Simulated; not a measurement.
# PO3H6, r2SCAN: a self-consistent calculation at fixed positions

Program: an electronic-structure code (development build), plane waves with its own PAW datasets. The system is an isolated atom, molecule or cluster in a periodic box.

## Input

Lengths are in Å, energies in eV and positions fractional. Keys for the starting density, mixing and convergence are left out.

```yaml
crystal:
  lattice:
    - [11.557642, 0.0, 0.0]
    - [0.0, 9.824592, 0.0]
    - [0.0, 0.0, 11.375454]
  atoms:
    - { symbol: P, position: [0.494680925, 0.417454047, 0.449625538] }
    - { symbol: O, position: [0.613419273, 0.507376883, 0.38290446] }
    - { symbol: H, position: [0.609236606, 0.611977654, 0.356695727] }
    - { symbol: H, position: [0.670160964, 0.483303599, 0.345409323] }
    - { symbol: O, position: [0.380650518, 0.446108877, 0.378955963] }
    - { symbol: H, position: [0.336184777, 0.528546493, 0.366575191] }
    - { symbol: H, position: [0.329839036, 0.388022346, 0.335121697] }
    - { symbol: O, position: [0.477394741, 0.5081813, 0.585154604] }
    - { symbol: H, position: [0.463470963, 0.596032901, 0.606187735] }
    - { symbol: H, position: [0.490550404, 0.438318983, 0.664878303] }
kpoints:
  mp_grid: { grid: [1, 1, 1], shift: [0.0, 0.0, 0.0] }
magnetization:
  spin_polarized: false
scf:
  occupations: { method: gaussian, width: 0.0333 }
  lower_state_search: "off"
hamiltonian:
  pseudopotentials: { kind: paw }
  xc: r2scan
basis:
  ecutwfc: 500
```

## Result

- Free energy: -2548.0557 eV per cell, -254.8056 eV per atom (its zero depends on the PAW datasets)
- Energy extrapolated to zero smearing: -2548.0463 eV per cell
- Valence electrons: 29
- k-points at the start of the run: 1
- Spin: not polarised

Electrons near each atom are the smooth valence density's integral over a sphere (radii in Å: P 1.39, O 0.95, H 0.66). The spheres may overlap, only waves up to 11 Å⁻¹ are summed, and the values aren't ionic charges.

| Atom | Electrons |
|---|---|
| P 1 | 6.25 |
| O 2 | 6.15 |
| H 3 | 0.80 |
| H 4 | 1.53 |
| O 5 | 6.23 |
| H 6 | 1.01 |
| H 7 | 1.06 |
| O 8 | 6.00 |
| H 9 | 1.19 |
| H 10 | 0.70 |

Long-wave Fourier components of the smooth valence density, as its integral over the cell times exp(-iG·r), in electrons:

| h k l | d, Å | Re | Im |
|---|---|---|---|
| 1 0 0 | 11.558 | -23.2 | -1.62 |
| 0 0 1 | 11.376 | -21.4 | -7.90 |
| 0 1 0 | 9.825 | -25.7 | -3.35 |
| 1 0 1 | 8.107 | 17.7 | 5.58 |
| 1 0 -1 | 8.107 | 17.3 | -3.31 |
| 1 1 0 | 7.486 | 18.6 | 3.85 |
| 1 -1 0 | 7.486 | 22.7 | -1.44 |
| 0 1 1 | 7.435 | 17.2 | 9.37 |
| 0 1 -1 | 7.435 | 20.9 | -4.29 |
| 1 1 1 | 6.253 | -13.4 | -5.18 |
| 1 1 -1 | 6.253 | -15.3 | -0.74 |
| 1 -1 1 | 6.253 | -18.7 | -4.16 |
| 1 -1 -1 | 6.253 | -15.2 | 6.57 |
| 2 0 0 | 5.779 | 10.9 | 2.08 |

This state isn't known to be the ground state.
